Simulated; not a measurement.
# EuF3Rb, PBEsol +U with spin-orbit coupling: a self-consistent calculation at fixed positions

Program: an electronic-structure code (development build), plane waves with its own PAW datasets. The cell is a known structure type with other elements put in, at an estimated volume. It was generated, and needn't be a real material.

## Input

Lengths are in Å, energies in eV and positions fractional. Keys for the starting density, mixing and convergence are left out.

```yaml
crystal:
  lattice:
    - [5.03824413, 0.0, 0.0]
    - [0.0, 5.03824413, 0.0]
    - [0.0, 0.0, 5.03824413]
  atoms:
    - { symbol: Eu, position: [0.0, 0.0, 0.0] }
    - { symbol: F, position: [0.5, 0.0, 0.0] }
    - { symbol: F, position: [0.0, 0.5, 0.0] }
    - { symbol: F, position: [0.0, 0.0, 0.5] }
    - { symbol: Rb, position: [0.5, 0.5, 0.5] }
kpoints:
  mp_grid: { grid: [4, 4, 4], shift: [0.5, 0.5, 0.5] }
magnetization:
  noncollinear: true
  spin_orbit: true
scf:
  occupations: { method: fermi_dirac }
hamiltonian:
  pseudopotentials: { kind: paw_fr }
  xc: pbesol
  hubbard:
    projectors: all-electron-ortho-atomic
    sites: [{ species: Eu, l: f, u_eff: 6.25 }]
basis:
  ecutwfc: 420
```

## Result

- Free energy: -14292.2836 eV per cell, -2858.4567 eV per atom (its zero depends on the PAW datasets)
- Energy extrapolated to zero smearing: -14292.2052 eV per cell
- Valence electrons: 47
- k-points at the start of the run: 32 (the crystal's symmetry wasn't imposed)
- Spin: spinor wavefunctions, with every site's spin moment under 0.01 μB

Electrons near each atom are the smooth valence density's integral over a sphere (radii in Å: Eu 1.40, F 0.96, Rb 1.40). The spheres may overlap, only waves up to 11 Å⁻¹ are summed, and the values aren't ionic charges.

| Atom | Electrons |
|---|---|
| Eu 1 | 14.59 |
| F 2 | 6.65 |
| F 3 | 6.65 |
| F 4 | 6.65 |
| Rb 5 | 7.42 |

Eigenvalues of the Hubbard occupation matrices (spin and orbital together):

- Eu 1 4f: 0.00 0.00 0.00 0.00 0.00 0.00 0.32 0.32 1.00 1.00 1.00 1.00 1.00 1.00

Long-wave Fourier components of the smooth valence density, as its integral over the cell times exp(-iG·r), in electrons:

| h k l | d, Å | Re | Im |
|---|---|---|---|
| 0 0 1 | 5.038 | 13.3 | 0.00 |
| 0 1 0 | 5.038 | 13.3 | 0.00 |
| 1 0 0 | 5.038 | 13.3 | 0.00 |
| 0 1 1 | 3.563 | 10.0 | 0.00 |
| 0 1 -1 | 3.563 | 10.0 | 0.00 |
| 1 0 1 | 3.563 | 10.0 | 0.00 |
| 1 0 -1 | 3.563 | 10.0 | 0.00 |
| 1 1 0 | 3.563 | 10.0 | 0.00 |
| 1 -1 0 | 3.563 | 10.0 | 0.00 |
| 1 1 1 | 2.909 | -10.9 | 0.00 |
| 1 1 -1 | 2.909 | -10.9 | 0.00 |
| 1 -1 1 | 2.909 | -10.9 | 0.00 |
| 1 -1 -1 | 2.909 | -10.9 | 0.00 |
| 0 0 2 | 2.519 | 26.2 | 0.00 |

A later search on this cell and these settings reached a state 1466 meV per atom lower, so the state above isn't the ground state.
